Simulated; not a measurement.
# Mn2Pd3Sb2, r2SCAN: a self-consistent calculation at fixed positions

Program: an electronic-structure code (development build), plane waves with its own PAW datasets. The cell is a crystal's, with a point defect. It was generated, and needn't be a real material.

## Input

Lengths are in Å, energies in eV and positions fractional. Keys for the starting density, mixing and convergence are left out.

```yaml
crystal:
  lattice:
    - [-3.194733, -0.024803, 3.109639]
    - [3.212399, -0.023274, 3.127305]
    - [0.001529, 6.366861, -0.048077]
  atoms:
    - { symbol: Mn, position: [0.983939, 0.003581, 0.014533] }
    - { symbol: Mn, position: [0.497935, 0.507457, 0.508775] }
    - { symbol: Pd, position: [0.022397, 0.498085, 0.260934] }
    - { symbol: Pd, position: [0.49937, 0.011912, 0.73678] }
    - { symbol: Pd, position: [0.488508, 0.009825, 0.235876] }
    - { symbol: Sb, position: [0.007762, 0.010648, 0.483126] }
    - { symbol: Sb, position: [0.492889, 0.499573, 0.008836] }
kpoints:
  mp_grid: { grid: [4, 4, 3], shift: [0.5, 0.5, 0.5] }
magnetization:
  spin_polarized: true
scf:
  occupations: { method: fermi_dirac }
hamiltonian:
  pseudopotentials: { kind: paw }
  xc: r2scan
basis:
  ecutwfc: 500
```

## Result

- Free energy: -41766.1776 eV per cell, -5966.5968 eV per atom (its zero depends on the PAW datasets)
- Energy extrapolated to zero smearing: -41766.1388 eV per cell
- Valence electrons: 114
- k-points at the start of the run: 24
- Spin: collinear
- Total spin moment of the cell: about 8.5 μB

Electrons near each atom are the smooth valence density's integral over a sphere (radii in Å: Mn 1.40, Pd 1.40, Sb 1.40). The spheres may overlap, only waves up to 11 Å⁻¹ are summed, and the values aren't ionic charges. The spin moments are the program's own, from other spheres that don't overlap.

| Atom | Electrons | Spin moment, μB |
|---|---|---|
| Mn 1 | 14.06 | 4.16 |
| Mn 2 | 14.05 | 4.16 |
| Pd 3 | 17.58 | 0.06 |
| Pd 4 | 17.43 | 0.08 |
| Pd 5 | 17.57 | -0.01 |
| Sb 6 | 13.26 | -0.06 |
| Sb 7 | 13.23 | -0.06 |

Long-wave Fourier components of the smooth valence density, as its integral over the cell times exp(-iG·r), in electrons:

| h k l | d, Å | Re | Im |
|---|---|---|---|
| 0 0 1 | 6.366 | -1.01 | -18.7 |
| 0 1 0 | 4.481 | 14.6 | -2.69 |
| 1 0 0 | 4.456 | -14.8 | -3.16 |
| 0 1 -1 | 3.683 | 3.53 | -11.3 |
| 1 0 -1 | 3.670 | 4.14 | 16.8 |
| 0 1 1 | 3.646 | 3.32 | 11.0 |
| 1 0 1 | 3.632 | -1.32 | -14.0 |
| 1 -1 0 | 3.204 | 3.44 | 1.80 |
| 0 0 2 | 3.183 | 3.22 | -4.76 |
| 1 1 0 | 3.118 | 3.27 | 2.14 |
| 1 -1 -1 | 2.862 | -0.57 | -8.61 |
| 1 -1 1 | 2.861 | 1.87 | 9.91 |
| 1 1 -1 | 2.817 | 0.18 | -6.99 |
| 1 1 1 | 2.784 | 1.23 | 11.4 |

This state isn't known to be the ground state.
